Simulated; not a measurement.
# Pb6Lu2, a composed functional: a self-consistent calculation at fixed positions

Program: an electronic-structure code (development build), plane waves with its own PAW datasets. The cell is a slab in vacuum. It was generated, and needn't be a real material.

## Input

Lengths are in Å, energies in eV and positions fractional. Keys for the starting density, mixing and convergence are left out.

```yaml
crystal:
  lattice:
    - [4.734363, 0.0, 0.0]
    - [0.01994, 4.892169, 0.0]
    - [0.0, 0.0, 23.96132152]
  atoms:
    - { symbol: Pb, position: [0.984208, 0.49591, 0.45175238] }
    - { symbol: Pb, position: [0.010823, 0.519829, 0.64526164] }
    - { symbol: Pb, position: [0.491091, 0.991037, 0.45292881] }
    - { symbol: Pb, position: [0.482908, 0.029132, 0.64490603] }
    - { symbol: Pb, position: [0.496396, 0.49294, 0.35656159] }
    - { symbol: Pb, position: [0.508089, 0.470013, 0.55346376] }
    - { symbol: Lu, position: [0.9961, 0.994247, 0.35473837] }
    - { symbol: Lu, position: [0.974622, 0.996008, 0.5507921] }
kpoints:
  mp_grid: { grid: [4, 4, 1], shift: [0.0, 0.0, 0.0] }
magnetization:
  spin_polarized: false
scf:
  occupations: { method: fermi_dirac, width: 0.061 }
  lower_state_search: "off"
hamiltonian:
  pseudopotentials: { kind: paw }
  xc:
    exchange: { pbe: { weight: 1.0, kappa: 1.043, mu: 0.2631 } }
    correlation: { pbe: { weight: 1.0, beta: 0.0656 } }
efield:
  axis: 3
  dipole_correction: true
basis:
  ecutwfc: 420
```

## Result

- Free energy: -101535.2040 eV per cell, -12691.9005 eV per atom (its zero depends on the PAW datasets)
- Energy extrapolated to zero smearing: -101535.1520 eV per cell
- Valence electrons: 134
- k-points at the start of the run: 10
- Spin: not polarised

Electrons near each atom are the smooth valence density's integral over a sphere (radii in Å: Pb 1.40, Lu 1.40). The spheres may overlap, only waves up to 11 Å⁻¹ are summed, and the values aren't ionic charges.

| Atom | Electrons |
|---|---|
| Pb 1 | 12.08 |
| Pb 2 | 12.02 |
| Pb 3 | 12.09 |
| Pb 4 | 12.03 |
| Pb 5 | 12.05 |
| Pb 6 | 12.12 |
| Lu 7 | 22.69 |
| Lu 8 | 22.80 |

Long-wave Fourier components of the smooth valence density, as its integral over the cell times exp(-iG·r), in electrons:

| h k l | d, Å | Re | Im |
|---|---|---|---|
| 0 0 1 | 23.961 | -104 | -4.40 |
| 0 0 2 | 11.981 | 36.1 | 2.90 |
| 0 0 3 | 7.987 | 20.2 | 5.42 |
| 0 0 4 | 5.990 | -32.8 | -15.6 |
| 0 1 0 | 4.892 | 20.7 | -1.51 |
| 0 1 1 | 4.793 | -14.9 | -3.67 |
| 0 1 -1 | 4.793 | -17.5 | 6.23 |
| 0 0 5 | 4.792 | 8.83 | 20.6 |
| 1 0 0 | 4.734 | 20.2 | 2.73 |
| 1 0 1 | 4.644 | -15.1 | -8.16 |
| 1 0 -1 | 4.644 | -16.3 | 1.94 |
| 0 1 2 | 4.529 | 4.14 | 3.01 |
| 0 1 -2 | 4.529 | 7.98 | -4.51 |
| 1 0 2 | 4.403 | 5.43 | 7.86 |

This state isn't known to be the ground state.
